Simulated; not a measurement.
# K2Fe2Cl6, PBEsol: a self-consistent calculation at fixed positions

Program: an electronic-structure code (development build), plane waves with its own PAW datasets. The cell is a known structure type with other elements put in, at an estimated volume. It was generated, and needn't be a real material.

## Input

Lengths are in Å, energies in eV and positions fractional. Keys for the starting density, mixing and convergence are left out.

```yaml
crystal:
  lattice:
    - [3.49031711, 6.04540386, 0.0]
    - [-3.49031711, 6.04540386, 0.0]
    - [0.0, 0.0, 5.7940681]
  atoms:
    - { symbol: K, position: [0.3333, 0.3334, 0.75] }
    - { symbol: K, position: [0.6666, 0.6667, 0.25] }
    - { symbol: Fe, position: [0.0, 0.0, 0.0] }
    - { symbol: Fe, position: [0.0, 0.0, 0.5] }
    - { symbol: Cl, position: [0.15432, 0.15432, 0.25] }
    - { symbol: Cl, position: [0.84568, 0.30864, 0.75] }
    - { symbol: Cl, position: [0.69136, 0.15432, 0.25] }
    - { symbol: Cl, position: [0.84568, 0.84568, 0.75] }
    - { symbol: Cl, position: [0.15432, 0.69136, 0.25] }
    - { symbol: Cl, position: [0.30864, 0.84568, 0.75] }
kpoints:
  mp_grid: { grid: [3, 3, 3], shift: [0.0, 0.0, 0.5] }
magnetization:
  spin_polarized: false
scf:
  occupations: { method: fermi_dirac }
  lower_state_search: "off"
hamiltonian:
  pseudopotentials: { kind: paw }
  xc: pbesol
basis:
  ecutwfc: 420
```

## Result

- Free energy: -18304.9165 eV per cell, -1830.4917 eV per atom (its zero depends on the PAW datasets)
- Energy extrapolated to zero smearing: -18304.7943 eV per cell
- Valence electrons: 92
- k-points at the start of the run: 8
- Spin: not polarised

Electrons near each atom are the smooth valence density's integral over a sphere (radii in Å: K 1.40, Fe 1.40, Cl 1.28). The spheres may overlap, only waves up to 11 Å⁻¹ are summed, and the values aren't ionic charges.

| Atom | Electrons |
|---|---|
| K 1 | 7.78 |
| K 2 | 7.78 |
| Fe 3 | 15.75 |
| Fe 4 | 15.75 |
| Cl 5 | 6.23 |
| Cl 6 | 6.23 |
| Cl 7 | 6.23 |
| Cl 8 | 6.23 |
| Cl 9 | 6.23 |
| Cl 10 | 6.23 |

Long-wave Fourier components of the smooth valence density, as the integral over the cell of the density times exp(-iG·r), in electrons:

| h k l | d, Å | Re | Im |
|---|---|---|---|
| 1 0 0 | 6.045 | 30.8 | 0.00 |
| 0 1 0 | 6.045 | 30.8 | 0.00 |
| 1 1 0 | 6.045 | 30.8 | 0.00 |
| 1 0 1 | 4.183 | 3.93 | 0.00 |
| 1 0 -1 | 4.183 | -3.93 | 0.00 |
| 0 1 1 | 4.183 | 3.93 | 0.00 |
| 0 1 -1 | 4.183 | -3.93 | 0.00 |
| 1 1 1 | 4.183 | -3.93 | 0.00 |
| 1 1 -1 | 4.183 | 3.93 | 0.00 |
| 1 -1 0 | 3.490 | 27.8 | 0.01 |
| 2 1 0 | 3.490 | 27.8 | 0.00 |
| 1 2 0 | 3.490 | 27.8 | 0.00 |
| 2 0 0 | 3.023 | 7.55 | 0.00 |
| 0 2 0 | 3.023 | 7.55 | 0.00 |

This state isn't known to be the ground state. Spin polarisation was switched off, and a magnetic state may lie much lower.
